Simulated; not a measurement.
# V4O6, r2SCAN: a self-consistent calculation at fixed positions

Program: an electronic-structure code (development build), plane waves with its own PAW datasets. The cell is strained, with displaced atoms. It was generated, and needn't be a real material.

## Input

Lengths are in Å, energies in eV and positions fractional. Keys for the starting density, mixing and convergence are left out.

```yaml
crystal:
  lattice:
    - [5.57889883, -0.03895441, 0.01683744]
    - [3.26191616, 4.45169781, 0.00223735]
    - [3.29430707, 1.6308417, 4.08320566]
  atoms:
    - { symbol: V, position: [0.12279172, 0.07516001, 0.0931237] }
    - { symbol: V, position: [0.40289029, 0.41028508, 0.39436713] }
    - { symbol: V, position: [0.90579203, 0.90531995, 0.8862244] }
    - { symbol: V, position: [0.58045778, 0.59263523, 0.62255475] }
    - { symbol: O, position: [0.69787186, 0.82629349, 0.22350325] }
    - { symbol: O, position: [0.23365454, 0.68746892, 0.79594802] }
    - { symbol: O, position: [0.8089121, 0.25008838, 0.70023275] }
    - { symbol: O, position: [0.32590522, 0.19606624, 0.72596674] }
    - { symbol: O, position: [0.7721395, 0.27586344, 0.21360747] }
    - { symbol: O, position: [0.22485538, 0.7359166, 0.29603381] }
kpoints:
  mp_grid: { grid: [4, 4, 5], shift: [0.5, 0.0, 0.0] }
magnetization:
  spin_polarized: false
scf:
  occupations: { method: gaussian, width: 0.147 }
  lower_state_search: "off"
hamiltonian:
  pseudopotentials: { kind: paw }
  xc: r2scan
basis:
  ecutwfc: 500
```

## Result

- Free energy: -15055.1284 eV per cell, -1505.5128 eV per atom (its zero depends on the PAW datasets)
- Energy extrapolated to zero smearing: -15055.0954 eV per cell
- Valence electrons: 88
- k-points at the start of the run: 40
- Spin: not polarised

Electrons near each atom are the smooth valence density's integral over a sphere (radii in Å: V 1.40, O 0.95). The spheres may overlap, only waves up to 11 Å⁻¹ are summed, and the values aren't ionic charges.

| Atom | Electrons |
|---|---|
| V 1 | 17.23 |
| V 2 | 18.11 |
| V 3 | 18.24 |
| V 4 | 16.57 |
| O 5 | 6.40 |
| O 6 | 6.69 |
| O 7 | 6.57 |
| O 8 | 6.62 |
| O 9 | 6.34 |
| O 10 | 6.89 |

Long-wave Fourier components of the smooth valence density, as the integral over the cell of the density times exp(-iG·r), in electrons:

| h k l | d, Å | Re | Im |
|---|---|---|---|
| 1 1 1 | 4.721 | -1.75 | -0.40 |
| 1 0 0 | 4.172 | -1.62 | -2.21 |
| 0 1 0 | 4.149 | 1.21 | 0.52 |
| 0 0 1 | 4.076 | 0.52 | 1.69 |
| 1 0 1 | 3.721 | 19.3 | 1.13 |
| 0 1 1 | 3.676 | 21.3 | 1.11 |
| 1 1 0 | 3.665 | 23.5 | 1.90 |
| 2 1 1 | 2.766 | -32.3 | 2.36 |
| 1 2 1 | 2.734 | -30.0 | -1.91 |
| 1 1 2 | 2.715 | -33.5 | 1.03 |
| 1 -1 0 | 2.526 | 19.3 | 0.87 |
| 0 1 -1 | 2.480 | 21.2 | 2.98 |
| 1 0 -1 | 2.476 | 21.0 | 0.07 |
| 2 1 2 | 2.383 | -2.82 | -0.64 |

This state isn't known to be the ground state.
